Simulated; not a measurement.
# Si10Hf2, RPBE: a self-consistent calculation at fixed positions

Program: an electronic-structure code (development build), plane waves with its own PAW datasets. The cell is a known structure type with other elements put in, then strained and with its atoms displaced. It was generated, and needn't be a real material.

## Input

Lengths are in Å, energies in eV and positions fractional. Keys for the starting density, mixing and convergence are left out.

```yaml
crystal:
  lattice:
    - [3.258693, 0.028245, -0.019024]
    - [1.57785, -5.797095, -0.057721]
    - [0.065722, -0.091349, -11.00606]
  atoms:
    - { symbol: Si, position: [0.649796, 0.684992, 0.753561] }
    - { symbol: Si, position: [0.345118, 0.327054, 0.256963] }
    - { symbol: Si, position: [0.229275, 0.57869, 0.569664] }
    - { symbol: Si, position: [0.777531, 0.416353, 0.067123] }
    - { symbol: Si, position: [0.77145, 0.422051, 0.4349] }
    - { symbol: Si, position: [0.21335, 0.579246, 0.932265] }
    - { symbol: Hf, position: [0.324222, 0.382978, 0.749662] }
    - { symbol: Hf, position: [0.683809, 0.626895, 0.2542] }
    - { symbol: Si, position: [0.940087, 0.140327, 0.851229] }
    - { symbol: Si, position: [0.071155, 0.858341, 0.350559] }
    - { symbol: Si, position: [0.058741, 0.855016, 0.14884] }
    - { symbol: Si, position: [0.917069, 0.146998, 0.644326] }
kpoints:
  mp_grid: { grid: [6, 3, 2], shift: [0.0, 0.5, 0.0] }
magnetization:
  spin_polarized: false
scf:
  occupations: { method: fermi_dirac }
  lower_state_search: "off"
hamiltonian:
  pseudopotentials: { kind: paw }
  xc: rpbe
basis:
  ecutwfc: 420
```

## Result

- Free energy: -37841.1877 eV per cell, -3153.4323 eV per atom (its zero depends on the PAW datasets)
- Energy extrapolated to zero smearing: -37841.0661 eV per cell
- Valence electrons: 92
- k-points at the start of the run: 20
- Spin: not polarised

Electrons near each atom are the smooth valence density's integral over a sphere (radii in Å: Si 1.40, Hf 1.40). The spheres may overlap, only waves up to 11 Å⁻¹ are summed, and the values aren't ionic charges.

| Atom | Electrons |
|---|---|
| Si 1 | 3.54 |
| Si 2 | 3.55 |
| Si 3 | 3.67 |
| Si 4 | 3.50 |
| Si 5 | 3.67 |
| Si 6 | 3.62 |
| Hf 7 | 25.35 |
| Hf 8 | 25.37 |
| Si 9 | 3.49 |
| Si 10 | 3.61 |
| Si 11 | 3.58 |
| Si 12 | 3.49 |

Long-wave Fourier components of the smooth valence density, as its integral over the cell times exp(-iG·r), in electrons:

| h k l | d, Å | Re | Im |
|---|---|---|---|
| 0 0 1 | 11.004 | -0.86 | 0.04 |
| 0 1 0 | 5.810 | -38.7 | 1.07 |
| 0 0 2 | 5.502 | -46.9 | 1.34 |
| 0 1 1 | 5.174 | 31.6 | -1.10 |
| 0 1 -1 | 5.103 | -30.4 | 0.75 |
| 0 1 2 | 4.029 | 24.6 | -1.87 |
| 0 1 -2 | 3.962 | 26.3 | -0.44 |
| 0 0 3 | 3.668 | 1.75 | 0.15 |
| 1 0 0 | 3.152 | -11.8 | 0.45 |
| 0 1 3 | 3.125 | -24.9 | 1.52 |
| 1 1 0 | 3.123 | -7.01 | 0.81 |
| 0 1 -3 | 3.079 | 22.4 | 0.00 |
| 1 0 1 | 3.036 | 31.0 | -1.26 |
| 1 0 -1 | 3.024 | -30.1 | 0.49 |

This state isn't known to be the ground state.
